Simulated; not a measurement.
# Au7K4Ge2, a composed functional: a self-consistent calculation at fixed positions

Program: an electronic-structure code (development build), plane waves with its own PAW datasets. The cell matches entry 1510586 of the Crystallography Open Database, at 1.000 times its volume per atom.

## Input

Lengths are in Å, energies in eV and positions fractional. Keys for the starting density, mixing and convergence are left out.

```yaml
crystal:
  lattice:
    - [6.410217, 0.0, 0.0]
    - [-3.205108, 5.551412, 0.0]
    - [0.0, -3.700938, 9.302863]
  atoms:
    - { symbol: Au, position: [0.0, 0.0, 0.0] }
    - { symbol: K, position: [0.189, 0.378, 0.567] }
    - { symbol: K, position: [0.811, 0.622, 0.433] }
    - { symbol: Au, position: [0.77663, 0.98606, 0.76269] }
    - { symbol: Au, position: [0.77663, 0.55326, 0.76269] }
    - { symbol: Au, position: [0.20943, 0.98606, 0.76269] }
    - { symbol: Au, position: [0.22337, 0.01394, 0.23731] }
    - { symbol: Au, position: [0.79057, 0.01394, 0.23731] }
    - { symbol: Au, position: [0.22337, 0.44674, 0.23731] }
    - { symbol: Ge, position: [0.4551, 0.9102, 0.3653] }
    - { symbol: Ge, position: [0.5449, 0.0898, 0.6347] }
    - { symbol: K, position: [0.3144, 0.6288, 0.9432] }
    - { symbol: K, position: [0.6856, 0.3712, 0.0568] }
kpoints:
  mp_grid: { grid: [4, 4, 2], shift: [0.0, 0.5, 0.5] }
magnetization:
  spin_polarized: false
scf:
  occupations: { method: fermi_dirac, width: 0.0475 }
  lower_state_search: "off"
hamiltonian:
  pseudopotentials: { kind: paw }
  xc: { exchange: r2scan, correlation: pbesol }
basis:
  ecutwfc: 500
```

## Result

- Free energy: -107046.3186 eV per cell, -8234.3322 eV per atom (its zero depends on the PAW datasets)
- Energy extrapolated to zero smearing: -107046.3091 eV per cell
- Valence electrons: 197
- k-points at the start of the run: 10
- Spin: not polarised

Electrons near each atom are the smooth valence density's integral over a sphere (radii in Å: Au 1.40, K 1.40, Ge 1.40). The spheres may overlap, only waves up to 11 Å⁻¹ are summed, and the values aren't ionic charges.

| Atom | Electrons |
|---|---|
| Au 1 | 17.96 |
| K 2 | 7.84 |
| K 3 | 7.84 |
| Au 4 | 17.97 |
| Au 5 | 17.97 |
| Au 6 | 17.97 |
| Au 7 | 17.97 |
| Au 8 | 17.97 |
| Au 9 | 17.97 |
| Ge 10 | 13.29 |
| Ge 11 | 13.29 |
| K 12 | 7.84 |
| K 13 | 7.84 |

Long-wave Fourier components of the smooth valence density, as its integral over the cell times exp(-iG·r), in electrons:

| h k l | d, Å | Re | Im |
|---|---|---|---|
| 0 0 1 | 9.303 | 9.30 | 0.00 |
| 0 1 -1 | 5.445 | 11.4 | 0.00 |
| 1 0 0 | 5.445 | 11.4 | 0.00 |
| 1 -1 0 | 5.445 | 11.4 | 0.00 |
| 0 1 0 | 5.158 | 50.3 | 0.00 |
| 1 0 -1 | 5.158 | 50.3 | 0.00 |
| 1 -1 1 | 5.158 | 50.3 | 0.00 |
| 0 0 2 | 4.651 | -59.8 | 0.00 |
| 0 1 -2 | 4.344 | -3.94 | 0.00 |
| 1 0 1 | 4.344 | -3.95 | 0.00 |
| 1 -1 -1 | 4.344 | -3.95 | 0.00 |
| 0 1 1 | 3.936 | -0.67 | 0.00 |
| 1 0 -2 | 3.936 | -0.67 | 0.00 |
| 1 -1 2 | 3.936 | -0.67 | 0.00 |

This state isn't known to be the ground state.
